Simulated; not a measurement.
# Co2O4H4, r2SCAN +U: a self-consistent calculation at fixed positions

Program: an electronic-structure code (development build), plane waves with its own PAW datasets. The cell is a known structure type with other elements put in, at an estimated volume. It was generated, and needn't be a real material.

## Input

Lengths are in Å, energies in eV and positions fractional. Keys for the starting density, mixing and convergence are left out.

```yaml
crystal:
  lattice:
    - [1.51094382, 2.61703139, 0.0]
    - [4.53283147, -2.61703139, 0.0]
    - [0.0, 0.0, 4.55445093]
  atoms:
    - { symbol: Co, position: [0.0, 0.0, 0.0], spin: 3.0 }
    - { symbol: Co, position: [0.5, 0.5, 0.0], spin: 3.0 }
    - { symbol: O, position: [0.0, 0.3333, 0.7806] }
    - { symbol: O, position: [0.5, 0.8333, 0.7806] }
    - { symbol: O, position: [0.0, 0.6667, 0.2194] }
    - { symbol: O, position: [0.5, 0.1667, 0.2194] }
    - { symbol: H, position: [0.0, 0.3569, 0.5805] }
    - { symbol: H, position: [0.5, 0.8569, 0.5805] }
    - { symbol: H, position: [0.0, 0.6431, 0.4195] }
    - { symbol: H, position: [0.5, 0.1431, 0.4195] }
kpoints:
  mp_grid: { grid: [6, 4, 4], shift: [0.0, 0.5, 0.5] }
magnetization:
  spin_polarized: true
scf:
  occupations: { method: fermi_dirac }
hamiltonian:
  pseudopotentials: { kind: paw }
  xc: r2scan
  hubbard:
    projectors: all-electron-ortho-atomic
    sites: [{ species: Co, l: d, u_eff: 5.81 }]
basis:
  ecutwfc: 500
```

## Result

- Free energy: -12598.8720 eV per cell, -1259.8872 eV per atom (its zero depends on the PAW datasets)
- Energy extrapolated to zero smearing: -12598.8720 eV per cell
- Valence electrons: 62
- k-points at the start of the run: 32
- Spin: collinear
- Total spin moment of the cell: about 6.0 μB

Electrons near each atom are the smooth valence density's integral over a sphere (radii in Å: Co 1.39, O 0.95, H 0.66). The spheres may overlap, only waves up to 11 Å⁻¹ are summed, and the values aren't ionic charges. The spin moments are the program's own, from other spheres that don't overlap.

| Atom | Electrons | Spin moment, μB |
|---|---|---|
| Co 1 | 16.91 | 2.63 |
| Co 2 | 16.91 | 2.63 |
| O 3 | 6.03 | 0.04 |
| O 4 | 6.03 | 0.04 |
| O 5 | 6.03 | 0.04 |
| O 6 | 6.03 | 0.04 |
| H 7 | 1.20 | 0.00 |
| H 8 | 1.20 | 0.00 |
| H 9 | 1.20 | 0.00 |
| H 10 | 1.20 | 0.00 |

Long-wave Fourier components of the smooth valence density, as the integral over the cell of the density times exp(-iG·r), in electrons:

| h k l | d, Å | Re | Im |
|---|---|---|---|
| 0 0 1 | 4.554 | 30.7 | 0.00 |
| 0 2 0 | 2.617 | 14.6 | 0.00 |
| 1 1 0 | 2.617 | 13.9 | 0.00 |
| 1 -1 0 | 2.617 | 13.9 | 0.00 |
| 0 0 2 | 2.277 | 8.26 | 0.00 |
| 0 2 1 | 2.269 | 7.30 | 0.00 |
| 0 2 -1 | 2.269 | 33.2 | 0.00 |
| 1 1 1 | 2.269 | 33.5 | 0.00 |
| 1 1 -1 | 2.269 | 7.75 | 0.00 |
| 1 -1 1 | 2.269 | 7.75 | 0.00 |
| 1 -1 -1 | 2.269 | 33.5 | 0.00 |
| 0 2 2 | 1.718 | 19.1 | 0.00 |
| 0 2 -2 | 1.718 | 23.1 | 0.00 |
| 1 1 2 | 1.718 | 23.3 | 0.00 |

This state isn't known to be the ground state.
